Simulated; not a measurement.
# Mn2O2, PBE +U: a self-consistent calculation at fixed positions

Program: an electronic-structure code (development build), plane waves with its own PAW datasets. The cell is a known structure type with other elements put in, at an estimated volume. It was generated, and needn't be a real material.

## Input

Lengths are in Å, energies in eV and positions fractional. Keys for the starting density, mixing and convergence are left out.

```yaml
crystal:
  lattice:
    - [4.37550329, 2.18775164, 2.18775164]
    - [2.18775164, 4.37550329, 2.18775164]
    - [2.18775164, 2.18775164, 4.37550329]
  atoms:
    - { symbol: Mn, position: [0.0, 0.0, 0.0], spin: 5.0 }
    - { symbol: Mn, position: [0.5, 0.5, 0.5], spin: -5.0 }
    - { symbol: O, position: [0.25, 0.25, 0.25] }
    - { symbol: O, position: [0.75, 0.75, 0.75] }
kpoints:
  mp_grid: { grid: [7, 7, 7], shift: [0.5, 0.5, 0.5] }
magnetization:
  spin_polarized: true
scf:
  occupations: { method: fermi_dirac, width: 0.0247 }
hamiltonian:
  pseudopotentials: { kind: paw }
  xc: pbe
  hubbard:
    projectors: all-electron-ortho-atomic
    sites: [{ species: Mn, l: d, u_eff: 2.24 }]
basis:
  ecutwfc: 420
```

## Result

- Free energy: -8931.6493 eV per cell, -2232.9123 eV per atom (its zero depends on the PAW datasets)
- Energy extrapolated to zero smearing: -8931.6493 eV per cell
- Valence electrons: 42
- k-points at the start of the run: 44
- Spin: collinear
- Total spin moment of the cell: about 0.0 μB

Electrons near each atom are the smooth valence density's integral over a sphere (radii in Å: Mn 1.40, O 0.95). The spheres may overlap, only waves up to 11 Å⁻¹ are summed, and the values aren't ionic charges. The spin moments are the program's own, from other spheres that don't overlap.

| Atom | Electrons | Spin moment, μB |
|---|---|---|
| Mn 1 | 14.28 | 4.13 |
| Mn 2 | 14.28 | -4.13 |
| O 3 | 5.73 | 0.00 |
| O 4 | 5.73 | 0.00 |

Long-wave Fourier components of the smooth valence density, as its integral over the cell times exp(-iG·r), in electrons:

| h k l | d, Å | Re | Im |
|---|---|---|---|
| 1 1 0 | 2.526 | 10.6 | 0.00 |
| 0 1 1 | 2.526 | 10.6 | 0.00 |
| 1 0 1 | 2.526 | 10.6 | 0.00 |
| 2 2 2 | 2.526 | 10.6 | 0.00 |
| 1 2 1 | 2.188 | 23.4 | 0.00 |
| 2 1 1 | 2.188 | 23.4 | 0.00 |
| 1 1 2 | 2.188 | 23.4 | 0.00 |
| 0 1 -1 | 1.547 | 14.9 | 0.00 |
| 1 0 -1 | 1.547 | 14.9 | 0.00 |
| 1 -1 0 | 1.547 | 14.9 | 0.00 |
| 3 3 2 | 1.547 | 14.9 | 0.00 |
| 2 3 3 | 1.547 | 14.9 | 0.00 |
| 3 2 3 | 1.547 | 14.9 | 0.00 |
| 0 2 0 | 1.319 | 5.94 | 0.00 |

This state isn't known to be the ground state.
